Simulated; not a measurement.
# Ca4Cd2As4, r2SCAN: a self-consistent calculation at fixed positions

Program: an electronic-structure code (development build), plane waves with its own PAW datasets. The cell matches entry 4326002 of the Crystallography Open Database, at 1.038 times its volume per atom.

## Input

Lengths are in Å, energies in eV and positions fractional. Keys for the starting density, mixing and convergence are left out.

```yaml
crystal:
  lattice:
    - [4.369709, 0.0, 0.0]
    - [2.184855, -8.355274, 0.0]
    - [0.0, 0.0, -7.230172]
  atoms:
    - { symbol: Ca, position: [0.30024, 0.39952, 0.4339] }
    - { symbol: Ca, position: [0.69976, 0.60048, 0.9339] }
    - { symbol: Ca, position: [0.46813, 0.06374, 0.77097] }
    - { symbol: Ca, position: [0.53187, 0.93626, 0.27097] }
    - { symbol: Cd, position: [0.09918, 0.80164, 0.60716] }
    - { symbol: Cd, position: [0.90082, 0.19836, 0.10716] }
    - { symbol: As, position: [0.06407, 0.87186, 0.98353] }
    - { symbol: As, position: [0.93593, 0.12814, 0.48353] }
    - { symbol: As, position: [0.32003, 0.35994, 0.99999] }
    - { symbol: As, position: [0.67997, 0.64006, 0.49999] }
kpoints:
  mp_grid: { grid: [4, 2, 3], shift: [0.5, 0.5, 0.5] }
magnetization:
  spin_polarized: false
scf:
  occupations: { method: fermi_dirac }
  lower_state_search: "off"
hamiltonian:
  pseudopotentials: { kind: paw }
  xc: r2scan
basis:
  ecutwfc: 500
```

## Result

- Free energy: -43292.5777 eV per cell, -4329.2578 eV per atom (its zero depends on the PAW datasets)
- Energy extrapolated to zero smearing: -43292.5776 eV per cell
- Valence electrons: 140
- k-points at the start of the run: 8
- Spin: not polarised

Electrons near each atom are the smooth valence density's integral over a sphere (radii in Å: Ca 1.40, Cd 1.40, As 1.40). The spheres may overlap, only waves up to 11 Å⁻¹ are summed, and the values aren't ionic charges.

| Atom | Electrons |
|---|---|
| Ca 1 | 8.34 |
| Ca 2 | 8.34 |
| Ca 3 | 8.42 |
| Ca 4 | 8.42 |
| Cd 5 | 18.78 |
| Cd 6 | 18.78 |
| As 7 | 14.12 |
| As 8 | 14.12 |
| As 9 | 14.14 |
| As 10 | 14.14 |

Long-wave Fourier components of the smooth valence density, as the integral over the cell of the density times exp(-iG·r), in electrons:

| h k l | d, Å | Re | Im |
|---|---|---|---|
| 0 1 0 | 8.355 | 15.7 | 0.00 |
| 0 1 1 | 5.467 | -20.2 | -19.5 |
| 0 1 -1 | 5.467 | 20.2 | -19.5 |
| 1 0 0 | 4.228 | 20.0 | 0.00 |
| 1 1 0 | 4.228 | 20.0 | 0.00 |
| 0 2 0 | 4.178 | -17.1 | 0.00 |
| 1 0 1 | 3.650 | 9.44 | -4.99 |
| 1 0 -1 | 3.650 | -9.44 | -4.99 |
| 1 1 1 | 3.650 | -9.44 | 4.98 |
| 1 1 -1 | 3.650 | 9.44 | 4.98 |
| 0 2 1 | 3.617 | 0.40 | 18.4 |
| 0 2 -1 | 3.617 | -0.40 | 18.4 |
| 0 0 2 | 3.615 | 47.8 | -11.8 |
| 1 -1 0 | 3.438 | 20.4 | 0.00 |

This state isn't known to be the ground state.
